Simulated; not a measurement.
# O6HfReSr2, PBE: a self-consistent calculation at fixed positions

Program: an electronic-structure code (development build), plane waves with its own PAW datasets. The cell is a known structure type with other elements put in, at an estimated volume. It was generated, and needn't be a real material.

## Input

Lengths are in Å, energies in eV and positions fractional. Keys for the starting density, mixing and convergence are left out.

```yaml
crystal:
  lattice:
    - [0.0, 5.678318, 0.0]
    - [5.678318, 0.0, 0.0]
    - [2.839159, 2.839159, -4.058143]
  atoms:
    - { symbol: O, position: [0.2282, 0.2897, 0.0] }
    - { symbol: O, position: [0.2897, 0.7718, 0.0] }
    - { symbol: O, position: [0.7718, 0.7103, 0.0] }
    - { symbol: O, position: [0.7103, 0.2282, 0.0] }
    - { symbol: Hf, position: [0.0, 0.0, 0.0] }
    - { symbol: Re, position: [0.5, 0.5, 0.0] }
    - { symbol: Sr, position: [0.75, 0.25, 0.5] }
    - { symbol: Sr, position: [0.25, 0.75, 0.5] }
    - { symbol: O, position: [0.2575, 0.2575, 0.485] }
    - { symbol: O, position: [0.7425, 0.7425, 0.515] }
kpoints:
  mp_grid: { grid: [4, 4, 5], shift: [0.0, 0.0, 0.0] }
magnetization:
  spin_polarized: false
scf:
  occupations: { method: fermi_dirac, width: 0.0131 }
  lower_state_search: "off"
hamiltonian:
  pseudopotentials: { kind: paw }
  xc: pbe
basis:
  ecutwfc: 420
```

## Result

- Free energy: -37093.7557 eV per cell, -3709.3756 eV per atom (its zero depends on the PAW datasets)
- Energy extrapolated to zero smearing: -37093.7524 eV per cell
- Valence electrons: 97
- k-points at the start of the run: 42
- Spin: not polarised

Electrons near each atom are the smooth valence density's integral over a sphere (radii in Å: O 0.95, Hf 1.40, Re 1.40, Sr 1.40). The spheres may overlap, only waves up to 11 Å⁻¹ are summed, and the values aren't ionic charges.

| Atom | Electrons |
|---|---|
| O 1 | 5.77 |
| O 2 | 5.77 |
| O 3 | 5.77 |
| O 4 | 5.77 |
| Hf 5 | 24.49 |
| Re 6 | 14.57 |
| Sr 7 | 8.04 |
| Sr 8 | 8.04 |
| O 9 | 5.76 |
| O 10 | 5.76 |

Long-wave Fourier components of the smooth valence density, as its integral over the cell times exp(-iG·r), in electrons:

| h k l | d, Å | Re | Im |
|---|---|---|---|
| 0 1 0 | 4.653 | 8.47 | 0.00 |
| 0 1 1 | 4.653 | 8.47 | 0.00 |
| 1 0 0 | 4.653 | 8.47 | 0.00 |
| 1 0 1 | 4.653 | 8.47 | 0.00 |
| 0 0 1 | 4.058 | 28.8 | 0.00 |
| 1 1 1 | 4.015 | 27.9 | 0.00 |
| 1 -1 0 | 4.015 | 27.9 | 0.00 |
| 1 1 0 | 2.854 | 23.9 | 0.00 |
| 1 1 2 | 2.854 | 23.9 | 0.00 |
| 1 -1 1 | 2.854 | 23.9 | 0.00 |
| 1 -1 -1 | 2.854 | 23.9 | 0.00 |
| 0 2 1 | 2.839 | 25.7 | 0.00 |
| 2 0 1 | 2.839 | 25.7 | 0.00 |
| 0 1 2 | 2.442 | 8.78 | 0.00 |

This state isn't known to be the ground state.
